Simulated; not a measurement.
# Re4Si4, r2SCAN: a self-consistent calculation at fixed positions

Program: an electronic-structure code (development build), plane waves with its own PAW datasets. The cell matches entry 4124670 of the Crystallography Open Database, at 1.002 times its volume per atom.

## Input

Lengths are in Å, energies in eV and positions fractional. Keys for the starting density, mixing and convergence are left out.

```yaml
crystal:
  lattice:
    - [4.778106, 0.0, 0.0]
    - [0.0, 4.778106, 0.0]
    - [0.0, 0.0, 4.778106]
  atoms:
    - { symbol: Re, position: [0.14, 0.14, 0.14] }
    - { symbol: Re, position: [0.36, 0.86, 0.64] }
    - { symbol: Re, position: [0.64, 0.36, 0.86] }
    - { symbol: Re, position: [0.86, 0.64, 0.36] }
    - { symbol: Si, position: [0.84, 0.84, 0.84] }
    - { symbol: Si, position: [0.66, 0.16, 0.34] }
    - { symbol: Si, position: [0.34, 0.66, 0.16] }
    - { symbol: Si, position: [0.16, 0.34, 0.66] }
kpoints:
  mp_grid: { grid: [4, 4, 4], shift: [0.5, 0.5, 0.5] }
magnetization:
  spin_polarized: false
scf:
  occupations: { method: gaussian, width: 0.0414 }
  lower_state_search: "off"
hamiltonian:
  pseudopotentials: { kind: paw }
  xc: r2scan
basis:
  ecutwfc: 500
```

## Result

- Free energy: -46081.6702 eV per cell, -5760.2088 eV per atom (its zero depends on the PAW datasets)
- Energy extrapolated to zero smearing: -46081.6662 eV per cell
- Valence electrons: 76
- k-points at the start of the run: 4
- Spin: not polarised

Electrons near each atom are the smooth valence density's integral over a sphere (radii in Å: Re 1.40, Si 1.40). The spheres may overlap, only waves up to 11 Å⁻¹ are summed, and the values aren't ionic charges.

| Atom | Electrons |
|---|---|
| Re 1 | 14.00 |
| Re 2 | 14.00 |
| Re 3 | 14.00 |
| Re 4 | 14.00 |
| Si 5 | 4.00 |
| Si 6 | 4.00 |
| Si 7 | 4.00 |
| Si 8 | 4.00 |

Long-wave Fourier components of the smooth valence density, as its integral over the cell times exp(-iG·r), in electrons:

| h k l | d, Å | Re | Im |
|---|---|---|---|
| 0 1 1 | 3.379 | 0.00 | -15.7 |
| 0 1 -1 | 3.379 | 0.00 | -15.7 |
| 1 0 1 | 3.379 | 0.00 | -15.7 |
| 1 0 -1 | 3.379 | 0.00 | 15.7 |
| 1 1 0 | 3.379 | 0.00 | -15.7 |
| 1 -1 0 | 3.379 | 0.00 | -15.7 |
| 1 1 1 | 2.759 | 8.31 | 11.7 |
| 1 1 -1 | 2.759 | 8.31 | -11.7 |
| 1 -1 1 | 2.759 | 8.31 | -11.7 |
| 1 -1 -1 | 2.759 | 8.31 | 11.7 |
| 0 0 2 | 2.389 | -5.26 | 0.00 |
| 0 2 0 | 2.389 | -5.26 | 0.00 |
| 2 0 0 | 2.389 | -5.26 | 0.00 |
| 0 1 2 | 2.137 | 0.00 | -12.5 |

This state isn't known to be the ground state.
